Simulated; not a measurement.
# P8As2, r2SCAN: a self-consistent calculation at fixed positions

Program: an electronic-structure code (development build), plane waves with its own PAW datasets. The cell is a known structure type with other elements put in, at an estimated volume. It was generated, and needn't be a real material.

## Input

Lengths are in Å, energies in eV and positions fractional. Keys for the starting density, mixing and convergence are left out.

```yaml
crystal:
  lattice:
    - [5.481603, 0.0, 0.0]
    - [2.740801, -5.73124, 0.0]
    - [2.183041, 0.0, -5.72581]
  atoms:
    - { symbol: P, position: [0.49914, 0.55312, 0.8114] }
    - { symbol: P, position: [0.94774, 0.55312, 0.6886] }
    - { symbol: P, position: [0.50086, 0.44688, 0.1886] }
    - { symbol: P, position: [0.05226, 0.44688, 0.3114] }
    - { symbol: As, position: [0.06271, 0.87458, 0.75] }
    - { symbol: As, position: [0.93729, 0.12542, 0.25] }
    - { symbol: P, position: [0.36728, 0.81884, 0.322] }
    - { symbol: P, position: [0.81388, 0.81884, 0.178] }
    - { symbol: P, position: [0.63272, 0.18116, 0.678] }
    - { symbol: P, position: [0.18612, 0.18116, 0.822] }
kpoints:
  mp_grid: { grid: [4, 3, 3], shift: [0.0, 0.0, 0.0] }
magnetization:
  spin_polarized: false
scf:
  occupations: { method: methfessel_paxton, width: 0.1524 }
  lower_state_search: "off"
hamiltonian:
  pseudopotentials: { kind: paw }
  xc: r2scan
basis:
  ecutwfc: 500
```

## Result

- Free energy: -15797.9867 eV per cell, -1579.7987 eV per atom (its zero depends on the PAW datasets)
- Energy extrapolated to zero smearing: -15797.9841 eV per cell
- Valence electrons: 70
- k-points at the start of the run: 19
- Spin: not polarised

Electrons near each atom are the smooth valence density's integral over a sphere (radii in Å: P 1.39, As 1.40). The spheres may overlap, only waves up to 11 Å⁻¹ are summed, and the values aren't ionic charges.

| Atom | Electrons |
|---|---|
| P 1 | 4.65 |
| P 2 | 4.65 |
| P 3 | 4.65 |
| P 4 | 4.65 |
| As 5 | 14.21 |
| As 6 | 14.21 |
| P 7 | 4.61 |
| P 8 | 4.61 |
| P 9 | 4.61 |
| P 10 | 4.61 |

Long-wave Fourier components of the smooth valence density, as its integral over the cell times exp(-iG·r), in electrons:

| h k l | d, Å | Re | Im |
|---|---|---|---|
| 0 1 0 | 5.731 | 10.8 | 0.00 |
| 1 0 0 | 4.676 | 20.7 | 0.00 |
| 1 1 0 | 4.676 | 20.7 | 0.00 |
| 1 1 1 | 4.388 | -6.94 | 0.00 |
| 1 0 1 | 4.388 | 6.94 | 0.00 |
| 0 1 1 | 4.051 | -10.9 | 0.00 |
| 0 1 -1 | 4.051 | 10.9 | 0.00 |
| 1 0 -1 | 3.154 | -8.40 | 0.00 |
| 1 1 -1 | 3.154 | 8.42 | 0.00 |
| 1 2 0 | 3.063 | 8.38 | 0.00 |
| 1 -1 0 | 3.063 | 8.38 | 0.00 |
| 1 2 1 | 2.977 | -25.5 | 0.00 |
| 1 -1 1 | 2.977 | 25.5 | 0.00 |
| 1 0 2 | 2.897 | -12.6 | 0.00 |

This state isn't known to be the ground state.
